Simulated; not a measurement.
# ZrRb2Cl6, r2SCAN: a self-consistent calculation at fixed positions

Program: an electronic-structure code (development build), plane waves with its own PAW datasets. The cell is a slab in vacuum. It was generated, and needn't be a real material.

## Input

Lengths are in Å, energies in eV and positions fractional. Keys for the starting density, mixing and convergence are left out.

```yaml
crystal:
  lattice:
    - [7.156219, 0.0, 0.0]
    - [3.581375, 6.226275, 0.0]
    - [0.0, 0.0, 19.98941749]
  atoms:
    - { symbol: Zr, position: [0.160064, 0.152388, 0.50859185] }
    - { symbol: Rb, position: [0.493345, 0.483284, 0.56898239] }
    - { symbol: Rb, position: [0.835373, 0.837337, 0.42785647] }
    - { symbol: Cl, position: [0.308692, 0.33084, 0.43131651] }
    - { symbol: Cl, position: [0.022202, 0.477219, 0.56935968] }
    - { symbol: Cl, position: [0.99538, 0.007303, 0.56705494] }
    - { symbol: Cl, position: [0.341952, 0.829611, 0.425225] }
    - { symbol: Cl, position: [0.492592, 0.997666, 0.574775] }
    - { symbol: Cl, position: [0.816216, 0.347693, 0.42590924] }
kpoints:
  mp_grid: { grid: [3, 3, 1], shift: [0.0, 0.0, 0.0] }
magnetization:
  spin_polarized: false
scf:
  occupations: { method: fermi_dirac, width: 0.0629 }
  lower_state_search: "off"
hamiltonian:
  pseudopotentials: { kind: paw }
  xc: r2scan
efield:
  axis: 3
  dipole_correction: true
  amplitude: 0.046
basis:
  ecutwfc: 500
```

## Result

- Free energy: -17271.5192 eV per cell, -1919.0577 eV per atom (its zero depends on the PAW datasets)
- Energy extrapolated to zero smearing: -17271.5192 eV per cell
- Valence electrons: 72
- k-points at the start of the run: 5
- Spin: not polarised

Electrons near each atom are the smooth valence density's integral over a sphere (radii in Å: Zr 1.40, Rb 1.40, Cl 1.28). The spheres may overlap, only waves up to 11 Å⁻¹ are summed, and the values aren't ionic charges.

| Atom | Electrons |
|---|---|
| Zr 1 | 10.00 |
| Rb 2 | 7.44 |
| Rb 3 | 7.43 |
| Cl 4 | 6.24 |
| Cl 5 | 6.30 |
| Cl 6 | 6.35 |
| Cl 7 | 6.21 |
| Cl 8 | 6.26 |
| Cl 9 | 6.20 |

Long-wave Fourier components of the smooth valence density, as its integral over the cell times exp(-iG·r), in electrons:

| h k l | d, Å | Re | Im |
|---|---|---|---|
| 0 0 1 | 19.989 | -64.9 | 0.12 |
| 0 0 2 | 9.995 | 46.0 | -0.47 |
| 0 0 3 | 6.663 | -21.5 | 1.11 |
| 0 1 0 | 6.226 | 4.68 | -8.65 |
| 1 1 0 | 6.206 | -3.98 | -8.03 |
| 1 0 0 | 6.203 | 4.56 | -8.51 |
| 0 1 1 | 5.945 | -2.88 | 8.43 |
| 0 1 -1 | 5.945 | -6.25 | 8.50 |
| 1 1 1 | 5.927 | 3.92 | 7.97 |
| 1 1 -1 | 5.927 | 3.65 | 7.64 |
| 1 0 1 | 5.925 | -3.23 | 7.69 |
| 1 0 -1 | 5.925 | -6.01 | 8.98 |
| 0 1 2 | 5.285 | 1.30 | -7.86 |
| 0 1 -2 | 5.285 | 7.21 | -8.01 |

This state isn't known to be the ground state.
